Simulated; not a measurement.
# F6PdZn, PBE with spin-orbit coupling: a self-consistent calculation at fixed positions

Program: an electronic-structure code (development build), plane waves with its own PAW datasets. The cell matches entry 1537400 of the Crystallography Open Database, at 1.018 times its volume per atom.

## Input

Lengths are in Å, energies in eV and positions fractional. Keys for the starting density, mixing and convergence are left out.

```yaml
crystal:
  lattice:
    - [2.489708, 4.312294, 0.0]
    - [-2.489708, 4.312294, 0.0]
    - [0.0, -2.874863, 4.590447]
  atoms:
    - { symbol: F, position: [0.244, 0.624, 0.775] }
    - { symbol: F, position: [0.907, 0.244, 0.775] }
    - { symbol: F, position: [0.624, 0.907, 0.775] }
    - { symbol: F, position: [0.756, 0.376, 0.225] }
    - { symbol: F, position: [0.093, 0.756, 0.225] }
    - { symbol: F, position: [0.376, 0.093, 0.225] }
    - { symbol: Pd, position: [0.0, 0.0, 0.0], spin: 1, spin_axis: [0.0, -0.53077, 0.84751] }
    - { symbol: Zn, position: [0.5, 0.5, 0.5] }
kpoints:
  mp_grid: { grid: [5, 5, 4], shift: [0.5, 0.5, 0.0] }
magnetization:
  noncollinear: true
  spin_orbit: true
scf:
  occupations: { method: methfessel_paxton, width: 0.0261 }
hamiltonian:
  pseudopotentials: { kind: paw_fr }
  xc: pbe
basis:
  ecutwfc: 420
```

## Result

- Free energy: -15140.4392 eV per cell, -1892.5549 eV per atom (its zero depends on the PAW datasets)
- Energy extrapolated to zero smearing: -15140.4392 eV per cell
- Valence electrons: 72
- k-points at the start of the run: 51
- Spin: spinor wavefunctions, with every site's spin moment under 0.01 μB

Electrons near each atom are the smooth valence density's integral over a sphere (radii in Å: F 0.96, Pd 1.40, Zn 1.40). The spheres may overlap, only waves up to 11 Å⁻¹ are summed, and the values aren't ionic charges.

| Atom | Electrons |
|---|---|
| F 1 | 6.73 |
| F 2 | 6.73 |
| F 3 | 6.73 |
| F 4 | 6.73 |
| F 5 | 6.73 |
| F 6 | 6.73 |
| Pd 7 | 18.70 |
| Zn 8 | 11.22 |

Long-wave Fourier components of the smooth valence density, as its integral over the cell times exp(-iG·r), in electrons:

| h k l | d, Å | Re | Im |
|---|---|---|---|
| 0 0 1 | 4.590 | 10.4 | 0.00 |
| 0 1 0 | 4.115 | 6.12 | 0.00 |
| 1 0 0 | 4.115 | 6.12 | 0.00 |
| 1 1 -1 | 4.115 | 6.12 | 0.00 |
| 0 1 -1 | 3.655 | 25.1 | 0.00 |
| 1 0 -1 | 3.655 | 25.1 | 0.00 |
| 1 1 0 | 3.655 | 25.1 | 0.00 |
| 0 1 1 | 2.691 | 15.8 | 0.00 |
| 1 0 1 | 2.691 | 15.8 | 0.00 |
| 1 1 -2 | 2.691 | 15.8 | 0.00 |
| 1 -1 0 | 2.490 | 3.13 | 0.00 |
| 1 2 -1 | 2.490 | 3.13 | 0.00 |
| 2 1 -1 | 2.490 | 3.13 | 0.00 |
| 0 1 -2 | 2.321 | 0.99 | 0.00 |

This state isn't known to be the ground state.
